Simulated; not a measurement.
# Co6W2, PBE: a self-consistent calculation at fixed positions

Program: an electronic-structure code (development build), plane waves with its own PAW datasets. The cell matches entry 1524836 of the Crystallography Open Database, at 0.989 times its volume per atom.

## Input

Lengths are in Å, energies in eV and positions fractional. Keys for the starting density, mixing and convergence are left out.

```yaml
crystal:
  lattice:
    - [2.550288, 4.417229, 0.0]
    - [-2.550288, 4.417229, 0.0]
    - [0.0, 0.0, 4.10437]
  atoms:
    - { symbol: Co, position: [0.833, 0.833, 0.25] }
    - { symbol: Co, position: [0.167, 0.666, 0.75] }
    - { symbol: Co, position: [0.334, 0.833, 0.25] }
    - { symbol: Co, position: [0.167, 0.167, 0.75] }
    - { symbol: Co, position: [0.833, 0.334, 0.25] }
    - { symbol: Co, position: [0.666, 0.167, 0.75] }
    - { symbol: W, position: [0.3333, 0.3334, 0.25] }
    - { symbol: W, position: [0.6666, 0.6667, 0.75] }
kpoints:
  mp_grid: { grid: [4, 4, 5], shift: [0.0, 0.0, 0.0] }
magnetization:
  spin_polarized: false
scf:
  occupations: { method: methfessel_paxton, width: 0.0129 }
  lower_state_search: "off"
hamiltonian:
  pseudopotentials: { kind: paw }
  xc: pbe
basis:
  ecutwfc: 420
```

## Result

- Free energy: -51527.1485 eV per cell, -6440.8936 eV per atom (its zero depends on the PAW datasets)
- Energy extrapolated to zero smearing: -51527.1484 eV per cell
- Valence electrons: 130
- k-points at the start of the run: 21
- Spin: not polarised

Electrons near each atom are the smooth valence density's integral over a sphere (radii in Å: Co 1.39, W 1.40). The spheres may overlap, only waves up to 11 Å⁻¹ are summed, and the values aren't ionic charges.

| Atom | Electrons |
|---|---|
| Co 1 | 17.30 |
| Co 2 | 17.30 |
| Co 3 | 17.30 |
| Co 4 | 17.30 |
| Co 5 | 17.30 |
| Co 6 | 17.30 |
| W 7 | 12.81 |
| W 8 | 12.81 |

Long-wave Fourier components of the smooth valence density, as its integral over the cell times exp(-iG·r), in electrons:

| h k l | d, Å | Re | Im |
|---|---|---|---|
| 1 1 0 | 4.417 | 4.27 | 0.00 |
| 0 1 0 | 4.417 | 4.27 | 0.00 |
| 1 0 0 | 4.417 | 4.27 | 0.00 |
| 1 1 1 | 3.007 | -9.33 | 0.00 |
| 1 1 -1 | 3.007 | 9.33 | 0.00 |
| 0 1 1 | 3.007 | 9.33 | 0.00 |
| 0 1 -1 | 3.007 | -9.33 | 0.00 |
| 1 0 1 | 3.007 | 9.33 | 0.00 |
| 1 0 -1 | 3.007 | -9.33 | 0.00 |
| 1 2 0 | 2.550 | -11.1 | 0.00 |
| 2 1 0 | 2.550 | -11.1 | 0.00 |
| 1 -1 0 | 2.550 | -11.1 | 0.01 |
| 2 2 0 | 2.209 | -35.7 | 0.00 |
| 0 2 0 | 2.209 | -35.7 | 0.00 |

This state isn't known to be the ground state.
